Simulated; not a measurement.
# La2Fe2As2O2, a composed functional: a self-consistent calculation at fixed positions

Program: an electronic-structure code (development build), plane waves with its own PAW datasets. The cell is strained, with displaced atoms. It was generated, and needn't be a real material.

## Input

Lengths are in Å, energies in eV and positions fractional. Keys for the starting density, mixing and convergence are left out.

```yaml
crystal:
  lattice:
    - [3.924826, -0.017337, -0.001585]
    - [-0.017337, 3.971552, -0.009073]
    - [-0.003433, -0.019652, 8.499023]
  atoms:
    - { symbol: La, position: [0.263411, 0.241486, 0.138833] }
    - { symbol: La, position: [0.74803, 0.756436, 0.854628] }
    - { symbol: Fe, position: [0.757052, 0.251557, 0.499762] }
    - { symbol: Fe, position: [0.245778, 0.744018, 0.496222] }
    - { symbol: As, position: [0.265512, 0.250288, 0.648855] }
    - { symbol: As, position: [0.756725, 0.754867, 0.348066] }
    - { symbol: O, position: [0.738304, 0.255487, 0.997682] }
    - { symbol: O, position: [0.24515, 0.744875, 0.999817] }
kpoints:
  mp_grid: { grid: [5, 5, 2], shift: [0.5, 0.0, 0.0] }
magnetization:
  spin_polarized: false
scf:
  occupations: { method: fermi_dirac }
  lower_state_search: "off"
hamiltonian:
  pseudopotentials: { kind: paw }
  xc: { exchange: r2scan, correlation: pbe }
basis:
  ecutwfc: 500
```

## Result

- Free energy: -32373.3586 eV per cell, -4046.6698 eV per atom (its zero depends on the PAW datasets)
- Energy extrapolated to zero smearing: -32373.2992 eV per cell
- Valence electrons: 96
- k-points at the start of the run: 26
- Spin: not polarised

Electrons near each atom are the smooth valence density's integral over a sphere (radii in Å: La 1.40, Fe 1.40, As 1.40, O 0.95). The spheres may overlap, only waves up to 11 Å⁻¹ are summed, and the values aren't ionic charges.

| Atom | Electrons |
|---|---|
| La 1 | 8.37 |
| La 2 | 8.34 |
| Fe 3 | 15.99 |
| Fe 4 | 15.99 |
| As 5 | 14.50 |
| As 6 | 14.51 |
| O 7 | 5.82 |
| O 8 | 5.82 |

Long-wave Fourier components of the smooth valence density, as its integral over the cell times exp(-iG·r), in electrons:

| h k l | d, Å | Re | Im |
|---|---|---|---|
| 0 0 1 | 8.499 | -23.6 | -0.21 |
| 0 0 2 | 4.250 | 27.2 | 0.57 |
| 0 1 0 | 3.971 | -0.07 | -0.02 |
| 1 0 0 | 3.925 | -0.51 | 0.04 |
| 0 1 -1 | 3.604 | -9.99 | 0.36 |
| 0 1 1 | 3.592 | 10.8 | -0.31 |
| 1 0 -1 | 3.564 | -10.7 | 0.97 |
| 1 0 1 | 3.562 | 8.58 | -1.01 |
| 0 1 -2 | 2.908 | 25.6 | -0.90 |
| 0 1 2 | 2.895 | -27.4 | -0.45 |
| 1 0 -2 | 2.884 | 26.4 | -2.25 |
| 1 0 2 | 2.882 | -24.7 | 0.89 |
| 0 0 3 | 2.833 | -1.27 | -0.49 |
| 1 -1 0 | 2.804 | -4.43 | -1.30 |

This state isn't known to be the ground state.
